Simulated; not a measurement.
# SeClS3Cu3, LDA: a self-consistent calculation at fixed positions

Program: an electronic-structure code (development build), plane waves with its own PAW datasets. The cell is a known structure type with other elements put in, then strained and with its atoms displaced. It was generated, and needn't be a real material.

## Input

Lengths are in Å, energies in eV and positions fractional. Keys for the starting density, mixing and convergence are left out.

```yaml
crystal:
  lattice:
    - [3.617484, 2.29325, 3.440308]
    - [-3.707746, 2.168135, 3.612813]
    - [-0.153484, -4.280188, 3.415504]
  atoms:
    - { symbol: Se, position: [0.246201, 0.272718, 0.229102] }
    - { symbol: Cl, position: [0.53791, 0.560027, 0.561754] }
    - { symbol: S, position: [0.911655, 0.448058, 0.994698] }
    - { symbol: S, position: [0.021521, 0.950742, 0.459235] }
    - { symbol: S, position: [0.46026, 0.0039, 0.964701] }
    - { symbol: Cu, position: [0.734032, 0.213732, 0.723685], spin: 1, spin_axis: [0.14763, 0.49287, 0.85749] }
    - { symbol: Cu, position: [0.75911, 0.801303, 0.225575], spin: 1, spin_axis: [-0.06867, -0.84221, 0.53475] }
    - { symbol: Cu, position: [0.248127, 0.809374, 0.831106], spin: 1, spin_axis: [-0.78003, 0.20136, 0.59246] }
kpoints:
  mp_grid: { grid: [4, 3, 4], shift: [0.0, 0.0, 0.5] }
magnetization:
  noncollinear: true
  spin_orbit: false
scf:
  occupations: { method: fermi_dirac }
hamiltonian:
  pseudopotentials: { kind: paw }
  xc: lda
basis:
  ecutwfc: 420
```

## Result

- Free energy: -28702.6914 eV per cell, -3587.8364 eV per atom (its zero depends on the PAW datasets)
- Energy extrapolated to zero smearing: -28702.6743 eV per cell
- Valence electrons: 98
- k-points at the start of the run: 48
- Spin: spinor wavefunctions, with every site's spin moment under 0.01 μB

Electrons near each atom are the smooth valence density's integral over a sphere (radii in Å: Se 1.40, Cl 1.28, S 1.32, Cu 1.40). The spheres may overlap, only waves up to 11 Å⁻¹ are summed, and the values aren't ionic charges.

| Atom | Electrons |
|---|---|
| Se 1 | 14.81 |
| Cl 2 | 6.23 |
| S 3 | 5.16 |
| S 4 | 5.22 |
| S 5 | 5.70 |
| Cu 6 | 18.59 |
| Cu 7 | 18.50 |
| Cu 8 | 18.79 |

Long-wave Fourier components of the smooth valence density, as its integral over the cell times exp(-iG·r), in electrons:

| h k l | d, Å | Re | Im |
|---|---|---|---|
| 0 1 0 | 5.530 | 13.2 | 3.87 |
| 1 0 0 | 5.445 | -1.65 | 5.40 |
| 0 0 1 | 5.437 | 9.44 | 3.49 |
| 1 1 0 | 4.147 | 4.60 | 1.05 |
| 0 1 1 | 4.117 | 8.68 | 10.2 |
| 1 0 1 | 3.909 | 2.39 | -15.0 |
| 1 0 -1 | 3.789 | -0.65 | -3.23 |
| 0 1 -1 | 3.675 | -1.54 | 3.13 |
| 1 -1 0 | 3.658 | -2.38 | -0.29 |
| 1 1 1 | 3.485 | -2.18 | 48.4 |
| 1 1 -1 | 3.138 | -16.7 | -53.7 |
| 1 -1 -1 | 3.114 | -20.0 | 48.3 |
| 1 -1 1 | 2.962 | -2.67 | -52.7 |
| 0 2 0 | 2.765 | -35.8 | 15.1 |

This state isn't known to be the ground state.
